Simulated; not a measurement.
# Ge2BaAl2, r2SCAN: a self-consistent calculation at fixed positions

Program: an electronic-structure code (development build), plane waves with its own PAW datasets. The cell is a known structure type with other elements put in, at an estimated volume, with no exact symmetry. It was generated, and needn't be a real material.

## Input

Lengths are in Å, energies in eV and positions fractional. Keys for the starting density, mixing and convergence are left out.

```yaml
crystal:
  lattice:
    - [-0.05386533, 4.01167738, -0.01580959]
    - [4.03154079, -0.05386533, 0.02664346]
    - [1.94601404, 2.00431715, -6.40840052]
  atoms:
    - { symbol: Ge, position: [0.435459, 0.344196, 0.275492] }
    - { symbol: Ge, position: [0.644571, 0.671521, 0.634706] }
    - { symbol: Ba, position: [0.009741, 0.970009, 0.997462] }
    - { symbol: Al, position: [0.765506, 0.219286, 0.51118] }
    - { symbol: Al, position: [0.195612, 0.684023, 0.471642] }
kpoints:
  mp_grid: { grid: [5, 5, 3], shift: [0.0, 0.0, 0.5] }
magnetization:
  spin_polarized: false
scf:
  occupations: { method: fermi_dirac, width: 0.0124 }
  lower_state_search: "off"
hamiltonian:
  pseudopotentials: { kind: paw }
  xc: r2scan
basis:
  ecutwfc: 500
```

## Result

- Free energy: -15650.3669 eV per cell, -3130.0734 eV per atom (its zero depends on the PAW datasets)
- Energy extrapolated to zero smearing: -15650.3666 eV per cell
- Valence electrons: 44
- k-points at the start of the run: 38
- Spin: not polarised

Electrons near each atom are the smooth valence density's integral over a sphere (radii in Å: Ge 1.40, Ba 1.40, Al 1.40). The spheres may overlap, only waves up to 11 Å⁻¹ are summed, and the values aren't ionic charges.

| Atom | Electrons |
|---|---|
| Ge 1 | 13.38 |
| Ge 2 | 13.74 |
| Ba 3 | 7.39 |
| Al 4 | 2.85 |
| Al 5 | 2.79 |

Long-wave Fourier components of the smooth valence density, as the integral over the cell of the density times exp(-iG·r), in electrons:

| h k l | d, Å | Re | Im |
|---|---|---|---|
| 0 0 1 | 6.413 | -7.14 | -3.20 |
| 0 1 0 | 3.859 | -6.89 | 1.44 |
| 1 0 1 | 3.836 | -0.63 | -0.51 |
| 0 1 1 | 3.830 | -6.66 | -1.67 |
| 1 0 0 | 3.820 | -11.7 | 4.16 |
| 0 0 2 | 3.207 | -5.78 | -6.63 |
| 0 1 -1 | 2.952 | 21.5 | -5.72 |
| 1 0 2 | 2.936 | 21.6 | 5.81 |
| 1 0 -1 | 2.914 | 17.8 | -9.02 |
| 0 1 2 | 2.914 | 19.4 | 9.88 |
| 1 -1 0 | 2.881 | 19.7 | -4.20 |
| 1 1 1 | 2.806 | 20.2 | -0.26 |
| 1 -1 1 | 2.643 | -10.0 | -1.69 |
| 1 -1 -1 | 2.614 | 1.77 | -0.24 |

This state isn't known to be the ground state.
